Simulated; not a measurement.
# Mn6Sn2, a composed functional: a self-consistent calculation at fixed positions

Program: an electronic-structure code (development build), plane waves with its own PAW datasets. The cell matches entry 1522909 of the Crystallography Open Database, at 0.992 times its volume per atom.

## Input

Lengths are in Å, energies in eV and positions fractional. Keys for the starting density, mixing and convergence are left out.

```yaml
crystal:
  lattice:
    - [2.827162, 4.896785, 0.0]
    - [-2.827162, 4.896785, 0.0]
    - [0.0, 0.0, 4.517476]
  atoms:
    - { symbol: Mn, position: [0.833, 0.833, 0.25] }
    - { symbol: Mn, position: [0.167, 0.666, 0.75] }
    - { symbol: Mn, position: [0.334, 0.833, 0.25] }
    - { symbol: Mn, position: [0.167, 0.167, 0.75] }
    - { symbol: Mn, position: [0.833, 0.334, 0.25] }
    - { symbol: Mn, position: [0.666, 0.167, 0.75] }
    - { symbol: Sn, position: [0.3333, 0.3334, 0.25] }
    - { symbol: Sn, position: [0.6666, 0.6667, 0.75] }
kpoints:
  mp_grid: { grid: [4, 4, 4], shift: [0.0, 0.0, 0.0] }
magnetization:
  spin_polarized: false
scf:
  occupations: { method: gaussian, width: 0.1723 }
  lower_state_search: "off"
hamiltonian:
  pseudopotentials: { kind: paw }
  xc: { exchange: { b88: 0.55, slater: 0.45 }, correlation: pbesol }
basis:
  ecutwfc: 420
```

## Result

- Free energy: -35117.3411 eV per cell, -4389.6676 eV per atom (its zero depends on the PAW datasets)
- Energy extrapolated to zero smearing: -35117.1795 eV per cell
- Valence electrons: 118
- k-points at the start of the run: 21
- Spin: not polarised

Electrons near each atom are the smooth valence density's integral over a sphere (radii in Å: Mn 1.40, Sn 1.40). The spheres may overlap, only waves up to 11 Å⁻¹ are summed, and the values aren't ionic charges.

| Atom | Electrons |
|---|---|
| Mn 1 | 14.38 |
| Mn 2 | 14.38 |
| Mn 3 | 14.38 |
| Mn 4 | 14.38 |
| Mn 5 | 14.38 |
| Mn 6 | 14.38 |
| Sn 7 | 12.46 |
| Sn 8 | 12.46 |

Long-wave Fourier components of the smooth valence density, as its integral over the cell times exp(-iG·r), in electrons:

| h k l | d, Å | Re | Im |
|---|---|---|---|
| 0 1 0 | 4.897 | 1.66 | 0.00 |
| 1 0 0 | 4.897 | 1.66 | 0.00 |
| 1 1 0 | 4.897 | 1.67 | 0.00 |
| 0 1 1 | 3.320 | 3.88 | 0.00 |
| 0 1 -1 | 3.320 | -3.88 | 0.00 |
| 1 0 1 | 3.320 | 3.88 | 0.00 |
| 1 0 -1 | 3.320 | -3.88 | 0.00 |
| 1 1 1 | 3.320 | -3.88 | 0.00 |
| 1 1 -1 | 3.320 | 3.88 | 0.00 |
| 1 -1 0 | 2.827 | -4.49 | 0.01 |
| 1 2 0 | 2.827 | -4.49 | 0.00 |
| 2 1 0 | 2.827 | -4.49 | 0.00 |
| 0 2 0 | 2.448 | -33.5 | 0.00 |
| 2 0 0 | 2.448 | -33.5 | 0.00 |

This state isn't known to be the ground state.
